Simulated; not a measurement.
# GaSi2Ni6, LDA with spin-orbit coupling: a self-consistent calculation at fixed positions

Program: an electronic-structure code (development build), plane waves with its own PAW datasets. The cell is a known structure type with other elements put in, at an estimated volume. It was generated, and needn't be a real material.

## Input

Lengths are in Å, energies in eV and positions fractional. Keys for the starting density, mixing and convergence are left out.

```yaml
crystal:
  lattice:
    - [6.395907, 0.0, 0.0]
    - [-3.197954, 5.539023, 0.0]
    - [0.0, 0.0, 3.032949]
  atoms:
    - { symbol: Ga, position: [0.0, 0.0, 0.5] }
    - { symbol: Si, position: [0.3333, 0.6667, 0.0] }
    - { symbol: Si, position: [0.6667, 0.3333, 0.0] }
    - { symbol: Ni, position: [0.608, 0.0, 0.5] }
    - { symbol: Ni, position: [0.392, 0.392, 0.5] }
    - { symbol: Ni, position: [0.0, 0.608, 0.5] }
    - { symbol: Ni, position: [0.247, 0.0, 0.0] }
    - { symbol: Ni, position: [0.753, 0.753, 0.0] }
    - { symbol: Ni, position: [0.0, 0.247, 0.0] }
kpoints:
  mp_grid: { grid: [3, 3, 6], shift: [0.0, 0.0, 0.0] }
magnetization:
  noncollinear: true
  spin_orbit: true
scf:
  occupations: { method: methfessel_paxton, width: 0.2138 }
hamiltonian:
  pseudopotentials: { kind: paw_fr }
  xc: lda
basis:
  ecutwfc: 420
```

## Result

- Free energy: -39569.0215 eV per cell, -4396.5579 eV per atom (its zero depends on the PAW datasets)
- Energy extrapolated to zero smearing: -39569.0185 eV per cell
- Valence electrons: 129
- k-points at the start of the run: 16
- Spin: spinor wavefunctions, with every site's spin moment under 0.01 μB

Electrons near each atom are the smooth valence density's integral over a sphere (radii in Å: Ga 1.40, Si 1.40, Ni 1.38). The spheres may overlap, only waves up to 11 Å⁻¹ are summed, and the values aren't ionic charges.

| Atom | Electrons |
|---|---|
| Ga 1 | 13.40 |
| Si 2 | 3.50 |
| Si 3 | 3.50 |
| Ni 4 | 17.74 |
| Ni 5 | 17.74 |
| Ni 6 | 17.74 |
| Ni 7 | 18.04 |
| Ni 8 | 18.04 |
| Ni 9 | 18.04 |

Long-wave Fourier components of the smooth valence density, as its integral over the cell times exp(-iG·r), in electrons:

| h k l | d, Å | Re | Im |
|---|---|---|---|
| 0 1 0 | 5.539 | 16.7 | 0.00 |
| 1 0 0 | 5.539 | 16.7 | 0.00 |
| 1 -1 0 | 5.539 | 16.7 | 0.00 |
| 1 1 0 | 3.198 | -20.5 | 3.77 |
| 2 -1 0 | 3.198 | -20.5 | -3.77 |
| 1 -2 0 | 3.198 | -20.5 | 3.77 |
| 0 0 1 | 3.033 | -6.98 | 0.00 |
| 0 2 0 | 2.769 | 13.4 | 0.00 |
| 2 0 0 | 2.769 | 13.4 | 0.00 |
| 2 -2 0 | 2.769 | 13.4 | 0.00 |
| 0 1 1 | 2.660 | 11.2 | 0.00 |
| 0 1 -1 | 2.660 | 11.2 | 0.00 |
| 1 0 1 | 2.660 | 11.2 | 0.00 |
| 1 0 -1 | 2.660 | 11.2 | 0.00 |

This state isn't known to be the ground state.
